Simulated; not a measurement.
# O8As2K3Na, a composed functional: a self-consistent calculation at fixed positions

Program: an electronic-structure code (development build), plane waves with its own PAW datasets. The cell is a known structure type with other elements put in, at an estimated volume. It was generated, and needn't be a real material.

## Input

Lengths are in Å, energies in eV and positions fractional. Keys for the starting density, mixing and convergence are left out.

```yaml
crystal:
  lattice:
    - [6.013839, 0.0, 0.0]
    - [-3.006919, 5.208141, 0.0]
    - [0.0, 0.0, 7.723133]
  atoms:
    - { symbol: O, position: [0.1812, 0.8188, 0.3025] }
    - { symbol: O, position: [0.1812, 0.3624, 0.3025] }
    - { symbol: O, position: [0.6376, 0.8188, 0.3025] }
    - { symbol: O, position: [0.8188, 0.1812, 0.6975] }
    - { symbol: O, position: [0.3624, 0.1812, 0.6975] }
    - { symbol: O, position: [0.8188, 0.6376, 0.6975] }
    - { symbol: O, position: [0.33333, 0.66667, 0.0114] }
    - { symbol: O, position: [0.66667, 0.33333, 0.9886] }
    - { symbol: As, position: [0.33333, 0.66667, 0.22657] }
    - { symbol: As, position: [0.66667, 0.33333, 0.77343] }
    - { symbol: K, position: [0.33333, 0.66667, 0.66767] }
    - { symbol: K, position: [0.66667, 0.33333, 0.33233] }
    - { symbol: Na, position: [0.0, 0.0, 0.5] }
    - { symbol: K, position: [0.0, 0.0, 0.0] }
kpoints:
  mp_grid: { grid: [4, 4, 3], shift: [0.0, 0.0, 0.0] }
magnetization:
  spin_polarized: false
scf:
  occupations: { method: fermi_dirac }
  lower_state_search: "off"
hamiltonian:
  pseudopotentials: { kind: paw }
  xc: { exchange: b88, correlation: pbe }
basis:
  ecutwfc: 420
```

## Result

- Free energy: -20397.5336 eV per cell, -1456.9667 eV per atom (its zero depends on the PAW datasets)
- Energy extrapolated to zero smearing: -20397.2978 eV per cell
- Valence electrons: 114
- k-points at the start of the run: 9
- Spin: not polarised

Electrons near each atom are the smooth valence density's integral over a sphere (radii in Å: O 0.95, As 1.40, K 1.40, Na 1.40). The spheres may overlap, only waves up to 11 Å⁻¹ are summed, and the values aren't ionic charges.

| Atom | Electrons |
|---|---|
| O 1 | 5.70 |
| O 2 | 5.70 |
| O 3 | 5.70 |
| O 4 | 5.70 |
| O 5 | 5.70 |
| O 6 | 5.70 |
| O 7 | 5.69 |
| O 8 | 5.69 |
| As 9 | 16.99 |
| As 10 | 16.99 |
| K 11 | 7.82 |
| K 12 | 7.82 |
| Na 13 | 8.29 |
| K 14 | 7.80 |

Long-wave Fourier components of the smooth valence density, as its integral over the cell times exp(-iG·r), in electrons:

| h k l | d, Å | Re | Im |
|---|---|---|---|
| 0 0 1 | 7.723 | -3.97 | 0.00 |
| 0 1 0 | 5.208 | -8.11 | 0.00 |
| 1 0 0 | 5.208 | -8.11 | 0.00 |
| 1 -1 0 | 5.208 | -8.11 | 0.00 |
| 0 1 1 | 4.318 | 16.1 | 0.00 |
| 0 1 -1 | 4.318 | -27.0 | 0.00 |
| 1 0 1 | 4.318 | -27.0 | 0.00 |
| 1 0 -1 | 4.318 | 16.1 | 0.00 |
| 1 -1 1 | 4.318 | 16.1 | 0.00 |
| 1 -1 -1 | 4.318 | -27.0 | 0.00 |
| 0 0 2 | 3.862 | -28.5 | 0.00 |
| 0 1 2 | 3.102 | 26.2 | 0.00 |
| 0 1 -2 | 3.102 | 10.3 | 0.00 |
| 1 0 2 | 3.102 | 10.3 | 0.00 |

This state isn't known to be the ground state.
